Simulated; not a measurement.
# Cs2Cr2Cl6, r2SCAN +U: a self-consistent calculation at fixed positions

Program: an electronic-structure code (development build), plane waves with its own PAW datasets. The cell is a slab in vacuum. It was generated, and needn't be a real material.

## Input

Lengths are in Å, energies in eV and positions fractional. Keys for the starting density, mixing and convergence are left out.

```yaml
crystal:
  lattice:
    - [9.367364, 0.0, 0.0]
    - [2.701408, 6.618119, 0.0]
    - [0.0, 0.0, 19.77995332]
  atoms:
    - { symbol: Cs, position: [0.639871, 0.183357, 0.53328817], spin: 0.0 }
    - { symbol: Cs, position: [0.083929, 0.446856, 0.55782986], spin: 0.0 }
    - { symbol: Cr, position: [0.116346, 0.934576, 0.44480638], spin: 3.0 }
    - { symbol: Cr, position: [0.384415, 0.799317, 0.55635586], spin: 3.0 }
    - { symbol: Cl, position: [0.352636, 0.563869, 0.47067034], spin: 0.0 }
    - { symbol: Cl, position: [0.666897, 0.637305, 0.54719066], spin: 0.0 }
    - { symbol: Cl, position: [0.339166, 0.035338, 0.46868961], spin: 0.0 }
    - { symbol: Cl, position: [0.946321, 0.233874, 0.43648575], spin: 0.0 }
    - { symbol: Cl, position: [0.094669, 0.909272, 0.57027199], spin: 0.0 }
    - { symbol: Cl, position: [0.937654, 0.785279, 0.42972801], spin: 0.0 }
kpoints:
  mp_grid: { grid: [2, 3, 1], shift: [0.0, 0.0, 0.0] }
magnetization:
  spin_polarized: true
scf:
  occupations: { method: cold, width: 0.0161 }
  lower_state_search: "off"
hamiltonian:
  pseudopotentials: { kind: paw }
  xc: r2scan
  hubbard:
    projectors: all-electron-ortho-atomic
    sites: [{ species: Cr, l: d, u_eff: 3.83 }]
efield:
  axis: 3
  dipole_correction: true
  amplitude: 0.069
basis:
  ecutwfc: 500
```

## Result

- Free energy: -24650.9122 eV per cell, -2465.0912 eV per atom (its zero depends on the PAW datasets)
- Energy extrapolated to zero smearing: -24650.9122 eV per cell
- Valence electrons: 88
- k-points at the start of the run: 4
- Spin: collinear
- Total spin moment of the cell: about 8.0 μB

Electrons near each atom are the smooth valence density's integral over a sphere (radii in Å: Cs 1.40, Cr 1.40, Cl 1.28). The spheres may overlap, only waves up to 11 Å⁻¹ are summed, and the values aren't ionic charges. The spin moments are the program's own, from other spheres that don't overlap.

| Atom | Electrons | Spin moment, μB |
|---|---|---|
| Cs 1 | 6.68 | 0.00 |
| Cs 2 | 6.69 | 0.00 |
| Cr 3 | 13.20 | 3.22 |
| Cr 4 | 12.86 | 3.45 |
| Cl 5 | 6.25 | -0.01 |
| Cl 6 | 6.21 | -0.03 |
| Cl 7 | 6.29 | -0.03 |
| Cl 8 | 6.34 | -0.01 |
| Cl 9 | 6.27 | -0.01 |
| Cl 10 | 6.26 | -0.03 |

Long-wave Fourier components of the smooth valence density, as its integral over the cell times exp(-iG·r), in electrons:

| h k l | d, Å | Re | Im |
|---|---|---|---|
| 0 0 1 | 19.780 | -81.7 | 1.41 |
| 0 0 2 | 9.890 | 64.4 | -2.37 |
| 1 0 0 | 8.673 | 8.92 | -19.2 |
| 1 0 1 | 7.943 | -7.13 | 10.6 |
| 1 0 -1 | 7.943 | -7.11 | 25.5 |
| 0 1 0 | 6.618 | 15.0 | 17.5 |
| 1 1 0 | 6.600 | 19.9 | -14.7 |
| 0 0 3 | 6.593 | -40.8 | 2.60 |
| 1 0 2 | 6.521 | 2.99 | -1.14 |
| 1 0 -2 | 6.521 | 1.87 | -28.3 |
| 0 1 1 | 6.276 | -16.6 | -20.0 |
| 0 1 -1 | 6.276 | -11.0 | -11.9 |
| 1 1 1 | 6.261 | -15.6 | 11.1 |
| 1 1 -1 | 6.261 | -21.3 | 16.3 |

This state isn't known to be the ground state.
